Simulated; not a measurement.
# Al2V4O8, a composed functional: a self-consistent calculation at fixed positions

Program: an electronic-structure code (development build), plane waves with its own PAW datasets. The cell is a slab in vacuum. It was generated, and needn't be a real material.

## Input

Lengths are in Å, energies in eV and positions fractional. Keys for the starting density, mixing and convergence are left out.

```yaml
crystal:
  lattice:
    - [5.869398, 0.0, 0.0]
    - [-0.222906, -5.860291, 0.0]
    - [0.0, 0.0, 20.16325191]
  atoms:
    - { symbol: Al, position: [0.696098, 0.297678, 0.52648295] }
    - { symbol: Al, position: [0.187819, 0.307796, 0.42155899] }
    - { symbol: V, position: [0.200616, 0.060992, 0.57525387] }
    - { symbol: V, position: [0.195421, 0.557613, 0.57695297] }
    - { symbol: V, position: [0.45542, 0.797992, 0.47318164] }
    - { symbol: V, position: [0.945944, 0.801857, 0.47570371] }
    - { symbol: O, position: [0.187713, 0.560823, 0.4690979] }
    - { symbol: O, position: [0.681718, 0.555705, 0.47072584] }
    - { symbol: O, position: [0.953354, 0.805167, 0.57353758] }
    - { symbol: O, position: [0.956667, 0.302371, 0.57421003] }
    - { symbol: O, position: [0.187275, 0.053038, 0.47323809] }
    - { symbol: O, position: [0.699578, 0.062141, 0.47385736] }
    - { symbol: O, position: [0.451783, 0.808271, 0.57844102] }
    - { symbol: O, position: [0.441085, 0.304516, 0.57538148] }
kpoints:
  mp_grid: { grid: [3, 3, 1], shift: [0.0, 0.5, 0.0] }
magnetization:
  spin_polarized: false
scf:
  occupations: { method: fermi_dirac, width: 0.0122 }
  lower_state_search: "off"
hamiltonian:
  pseudopotentials: { kind: paw }
  xc: { exchange: pbe, correlation: vwn5 }
efield:
  axis: 3
  dipole_correction: true
basis:
  ecutwfc: 420
```

## Result

- Free energy: -17459.3849 eV per cell, -1247.0989 eV per atom (its zero depends on the PAW datasets)
- Energy extrapolated to zero smearing: -17459.3770 eV per cell
- Valence electrons: 106
- k-points at the start of the run: 5
- Spin: not polarised

Electrons near each atom are the smooth valence density's integral over a sphere (radii in Å: Al 1.40, V 1.40, O 0.95). The spheres may overlap, only waves up to 11 Å⁻¹ are summed, and the values aren't ionic charges.

| Atom | Electrons |
|---|---|
| Al 1 | 3.83 |
| Al 2 | 2.80 |
| V 3 | 12.43 |
| V 4 | 12.29 |
| V 5 | 12.30 |
| V 6 | 12.47 |
| O 7 | 5.80 |
| O 8 | 5.72 |
| O 9 | 5.64 |
| O 10 | 5.76 |
| O 11 | 5.79 |
| O 12 | 5.76 |
| O 13 | 5.58 |
| O 14 | 5.76 |

Long-wave Fourier components of the smooth valence density, as the integral over the cell of the density times exp(-iG·r), in electrons:

| h k l | d, Å | Re | Im |
|---|---|---|---|
| 0 0 1 | 20.163 | -98.2 | 13.5 |
| 0 0 2 | 10.082 | 77.0 | -22.0 |
| 0 0 3 | 6.721 | -48.7 | 22.3 |
| 1 0 0 | 5.865 | 7.35 | -20.8 |
| 0 1 0 | 5.860 | 5.84 | 17.4 |
| 1 0 1 | 5.632 | 2.12 | 20.8 |
| 1 0 -1 | 5.632 | -15.2 | 15.2 |
| 0 1 1 | 5.627 | -3.12 | -17.9 |
| 0 1 -1 | 5.627 | -8.65 | -16.7 |
| 1 0 2 | 5.070 | -10.8 | -15.6 |
| 1 0 -2 | 5.070 | 19.4 | -5.59 |
| 0 1 2 | 5.066 | 0.26 | 18.0 |
| 0 1 -2 | 5.066 | 11.6 | 15.6 |
| 0 0 4 | 5.041 | 20.1 | -13.6 |

This state isn't known to be the ground state.
